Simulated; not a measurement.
# Al2O2Cl2, a composed functional: a self-consistent calculation at fixed positions

Program: an electronic-structure code (development build), plane waves with its own PAW datasets. The cell is a slab in vacuum. It was generated, and needn't be a real material.

## Input

Lengths are in Å, energies in eV and positions fractional. Keys for the starting density, mixing and convergence are left out.

```yaml
crystal:
  lattice:
    - [3.544092, 0.0, 0.0]
    - [-0.043346, 3.523038, 0.0]
    - [0.0, 0.0, 23.89612175]
  atoms:
    - { symbol: Al, position: [0.023464, 0.484081, 0.3662502] }
    - { symbol: Al, position: [0.570302, 0.050976, 0.63471861] }
    - { symbol: O, position: [0.053478, 0.036741, 0.64429374] }
    - { symbol: O, position: [0.477782, 0.468237, 0.35570626] }
    - { symbol: Cl, position: [0.068323, 0.0147, 0.44195999] }
    - { symbol: Cl, position: [0.608579, 0.546096, 0.55999976] }
kpoints:
  mp_grid: { grid: [5, 5, 1], shift: [0.5, 0.0, 0.0] }
magnetization:
  spin_polarized: false
scf:
  occupations: { method: fermi_dirac }
  lower_state_search: "off"
hamiltonian:
  pseudopotentials: { kind: paw }
  xc: { exchange: pbe, correlation: pbe }
efield:
  axis: 3
  dipole_correction: true
basis:
  ecutwfc: 420
```

## Result

- Free energy: -4373.3692 eV per cell, -728.8949 eV per atom (its zero depends on the PAW datasets)
- Energy extrapolated to zero smearing: -4373.3692 eV per cell
- Valence electrons: 32
- k-points at the start of the run: 13
- Spin: not polarised

Electrons near each atom are the smooth valence density's integral over a sphere (radii in Å: Al 1.40, O 0.95, Cl 1.28). The spheres may overlap, only waves up to 11 Å⁻¹ are summed, and the values aren't ionic charges.

| Atom | Electrons |
|---|---|
| Al 1 | 2.97 |
| Al 2 | 2.78 |
| O 3 | 5.72 |
| O 4 | 5.74 |
| Cl 5 | 6.16 |
| Cl 6 | 6.16 |

Long-wave Fourier components of the smooth valence density, as the integral over the cell of the density times exp(-iG·r), in electrons:

| h k l | d, Å | Re | Im |
|---|---|---|---|
| 0 0 1 | 23.896 | -24.2 | 0.09 |
| 0 0 2 | 11.948 | 6.58 | -0.12 |
| 0 0 3 | 7.965 | 8.57 | 0.08 |
| 0 0 4 | 5.974 | -12.6 | 0.02 |
| 0 0 5 | 4.779 | 6.46 | -0.12 |
| 0 0 6 | 3.983 | 1.53 | 0.22 |
| 1 0 0 | 3.544 | 0.38 | -1.38 |
| 0 1 0 | 3.523 | 0.09 | -1.60 |
| 1 0 1 | 3.506 | -1.57 | 5.03 |
| 1 0 -1 | 3.506 | 0.72 | -3.92 |
| 0 1 1 | 3.485 | -0.49 | 6.31 |
| 0 1 -1 | 3.485 | 0.26 | -4.82 |
| 0 0 7 | 3.414 | -3.75 | -0.29 |
| 1 0 2 | 3.397 | 2.87 | -2.59 |

This state isn't known to be the ground state.
